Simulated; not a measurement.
# GaNa3, r2SCAN: a self-consistent calculation at fixed positions

Program: an electronic-structure code (development build), plane waves with its own PAW datasets. The cell is a known structure type with other elements put in, at an estimated volume. It was generated, and needn't be a real material.

## Input

Lengths are in Å, energies in eV and positions fractional. Keys for the starting density, mixing and convergence are left out.

```yaml
crystal:
  lattice:
    - [0.0, 3.41121, 3.41121]
    - [3.41121, 0.0, 3.41121]
    - [3.41121, 3.41121, 0.0]
  atoms:
    - { symbol: Ga, position: [0.0, 0.0, 0.0] }
    - { symbol: Na, position: [0.5, 0.5, 0.5] }
    - { symbol: Na, position: [0.25, 0.25, 0.25] }
    - { symbol: Na, position: [0.75, 0.75, 0.75] }
kpoints:
  mp_grid: { grid: [5, 5, 5], shift: [0.0, 0.0, 0.0] }
magnetization:
  spin_polarized: false
scf:
  occupations: { method: gaussian, width: 0.0278 }
  lower_state_search: "off"
hamiltonian:
  pseudopotentials: { kind: paw }
  xc: r2scan
basis:
  ecutwfc: 500
```

## Result

- Free energy: -8255.4069 eV per cell, -2063.8517 eV per atom (its zero depends on the PAW datasets)
- Energy extrapolated to zero smearing: -8255.4048 eV per cell
- Valence electrons: 40
- k-points at the start of the run: 10
- Spin: not polarised

Electrons near each atom are the smooth valence density's integral over a sphere (radii in Å: Ga 1.40, Na 1.40). The spheres may overlap, only waves up to 11 Å⁻¹ are summed, and the values aren't ionic charges.

| Atom | Electrons |
|---|---|
| Ga 1 | 11.95 |
| Na 2 | 8.34 |
| Na 3 | 8.40 |
| Na 4 | 8.40 |

Long-wave Fourier components of the smooth valence density, as its integral over the cell times exp(-iG·r), in electrons:

| h k l | d, Å | Re | Im |
|---|---|---|---|
| 0 1 0 | 3.939 | 3.10 | 0.00 |
| 1 0 0 | 3.939 | 3.10 | 0.00 |
| 0 0 1 | 3.939 | 3.10 | 0.00 |
| 1 1 1 | 3.939 | 3.10 | 0.00 |
| 0 1 1 | 3.411 | 2.71 | 0.00 |
| 1 0 1 | 3.411 | 2.71 | 0.00 |
| 1 1 0 | 3.411 | 2.71 | 0.00 |
| 0 1 -1 | 2.412 | 25.9 | 0.00 |
| 1 0 -1 | 2.412 | 25.9 | 0.00 |
| 1 2 1 | 2.412 | 25.9 | 0.00 |
| 1 -1 0 | 2.412 | 25.9 | 0.00 |
| 2 1 1 | 2.412 | 25.9 | 0.00 |
| 1 1 2 | 2.412 | 25.9 | 0.00 |
| 0 2 1 | 2.057 | 1.58 | 0.00 |

This state isn't known to be the ground state.
